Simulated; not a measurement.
# Cl8Rb2Pd2, PBE: a self-consistent calculation at fixed positions

Program: an electronic-structure code (development build), plane waves with its own PAW datasets. The cell is a known structure type with other elements put in, then strained and with its atoms displaced. It was generated, and needn't be a real material.

## Input

Lengths are in Å, energies in eV and positions fractional. Keys for the starting density, mixing and convergence are left out.

```yaml
crystal:
  lattice:
    - [-0.166742, 6.115475, -0.075507]
    - [1.3867, -3.173914, 6.247164]
    - [9.649186, -0.275737, -0.043233]
  atoms:
    - { symbol: Cl, position: [0.313676, 0.991281, 0.102569] }
    - { symbol: Cl, position: [0.732515, 0.937422, 0.379566] }
    - { symbol: Cl, position: [0.645375, 0.894343, 0.880641] }
    - { symbol: Cl, position: [0.229752, 0.05098, 0.65547] }
    - { symbol: Rb, position: [0.722665, 0.522037, 0.771388] }
    - { symbol: Rb, position: [0.311749, 0.52348, 0.256377] }
    - { symbol: Cl, position: [0.163884, 0.40928, 0.932677] }
    - { symbol: Cl, position: [0.339874, 0.640891, 0.566438] }
    - { symbol: Cl, position: [0.863087, 0.619894, 0.075189] }
    - { symbol: Cl, position: [0.688719, 0.355933, 0.444132] }
    - { symbol: Pd, position: [0.948072, 0.985447, 0.011582] }
    - { symbol: Pd, position: [0.499107, 0.025713, 0.479691] }
kpoints:
  mp_grid: { grid: [4, 3, 2], shift: [0.0, 0.0, 0.5] }
magnetization:
  spin_polarized: false
scf:
  occupations: { method: fermi_dirac }
  lower_state_search: "off"
hamiltonian:
  pseudopotentials: { kind: paw }
  xc: pbe
basis:
  ecutwfc: 420
```

## Result

- Free energy: -29125.0707 eV per cell, -2427.0892 eV per atom (its zero depends on the PAW datasets)
- Energy extrapolated to zero smearing: -29124.8494 eV per cell
- Valence electrons: 110
- k-points at the start of the run: 12
- Spin: not polarised

Electrons near each atom are the smooth valence density's integral over a sphere (radii in Å: Cl 1.28, Rb 1.40, Pd 1.40). The spheres may overlap, only waves up to 11 Å⁻¹ are summed, and the values aren't ionic charges.

| Atom | Electrons |
|---|---|
| Cl 1 | 6.14 |
| Cl 2 | 6.27 |
| Cl 3 | 6.29 |
| Cl 4 | 6.10 |
| Rb 5 | 7.45 |
| Rb 6 | 7.45 |
| Cl 7 | 6.11 |
| Cl 8 | 6.15 |
| Cl 9 | 6.16 |
| Cl 10 | 6.39 |
| Pd 11 | 17.31 |
| Pd 12 | 17.57 |

Long-wave Fourier components of the smooth valence density, as its integral over the cell times exp(-iG·r), in electrons:

| h k l | d, Å | Re | Im |
|---|---|---|---|
| 0 0 1 | 9.444 | 2.14 | -1.82 |
| 0 1 0 | 6.214 | 22.4 | 6.10 |
| 0 1 1 | 5.745 | -0.62 | 4.26 |
| 1 -1 0 | 5.537 | 0.85 | 2.52 |
| 1 0 0 | 5.427 | -8.63 | 4.27 |
| 1 -1 -1 | 5.082 | 24.9 | -0.16 |
| 1 0 1 | 4.796 | 32.6 | 4.37 |
| 0 1 -1 | 4.771 | -1.29 | 9.37 |
| 0 0 2 | 4.722 | 31.1 | 3.40 |
| 1 0 -1 | 4.620 | 36.3 | 1.72 |
| 1 -1 1 | 4.519 | 33.1 | 7.29 |
| 0 1 2 | 4.184 | 33.7 | -2.83 |
| 1 -1 -2 | 3.857 | 9.77 | 5.79 |
| 1 0 2 | 3.641 | -14.0 | -2.45 |

This state isn't known to be the ground state.
